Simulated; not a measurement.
# Pd3Tl3Y3, r2SCAN: a self-consistent calculation at fixed positions

Program: an electronic-structure code (development build), plane waves with its own PAW datasets. The cell matches entry 1523613 of the Crystallography Open Database, at 1.000 times its volume per atom.

## Input

Lengths are in Å, energies in eV and positions fractional. Keys for the starting density, mixing and convergence are left out.

```yaml
crystal:
  lattice:
    - [7.74674309, 0.0, 0.0]
    - [-3.87337155, 6.70887149, 0.0]
    - [0.0, 0.0, 3.7503915]
  atoms:
    - { symbol: Pd, position: [0.0, 0.0, 0.5] }
    - { symbol: Tl, position: [0.245, 0.0, 0.0] }
    - { symbol: Tl, position: [0.755, 0.755, 0.0] }
    - { symbol: Tl, position: [0.0, 0.245, 0.0] }
    - { symbol: Pd, position: [0.3333, 0.6667, 0.0] }
    - { symbol: Pd, position: [0.6667, 0.3333, 0.0] }
    - { symbol: "Y", position: [0.585, 0.0, 0.5] }
    - { symbol: "Y", position: [0.415, 0.415, 0.5] }
    - { symbol: "Y", position: [0.0, 0.585, 0.5] }
kpoints:
  mp_grid: { grid: [3, 3, 5], shift: [0.0, 0.0, 0.0] }
magnetization:
  spin_polarized: false
scf:
  occupations: { method: tetrahedron }
  lower_state_search: "off"
hamiltonian:
  pseudopotentials: { kind: paw }
  xc: r2scan
basis:
  ecutwfc: 500
```

## Result

- Free energy: -66918.3200 eV per cell, -7435.3689 eV per atom (its zero depends on the PAW datasets)
- Valence electrons: 126
- k-points at the start of the run: 12
- Spin: not polarised

Electrons near each atom are the smooth valence density's integral over a sphere (radii in Å: Pd 1.40, Tl 1.40, Y 1.40). The spheres may overlap, only waves up to 11 Å⁻¹ are summed, and the values aren't ionic charges.

| Atom | Electrons |
|---|---|
| Pd 1 | 17.59 |
| Tl 2 | 11.51 |
| Tl 3 | 11.51 |
| Tl 4 | 11.51 |
| Pd 5 | 17.38 |
| Pd 6 | 17.38 |
| Y 7 | 8.81 |
| Y 8 | 8.81 |
| Y 9 | 8.81 |

Long-wave Fourier components of the smooth valence density, as its integral over the cell times exp(-iG·r), in electrons:

| h k l | d, Å | Re | Im |
|---|---|---|---|
| 1 -1 0 | 6.709 | 5.37 | 0.00 |
| 0 1 0 | 6.709 | 5.39 | 0.00 |
| 1 0 0 | 6.709 | 5.39 | 0.00 |
| 1 -2 0 | 3.873 | 24.9 | -4.26 |
| 2 -1 0 | 3.873 | 24.9 | 4.26 |
| 1 1 0 | 3.873 | 24.9 | -4.26 |
| 0 0 1 | 3.750 | 19.7 | 0.00 |
| 2 -2 0 | 3.354 | 3.75 | 0.00 |
| 0 2 0 | 3.354 | 3.73 | 0.00 |
| 2 0 0 | 3.354 | 3.73 | 0.00 |
| 1 -1 1 | 3.274 | -12.9 | 0.00 |
| 1 -1 -1 | 3.274 | -12.9 | 0.00 |
| 0 1 1 | 3.274 | -12.9 | 0.00 |
| 0 1 -1 | 3.274 | -12.9 | 0.00 |

This state isn't known to be the ground state.
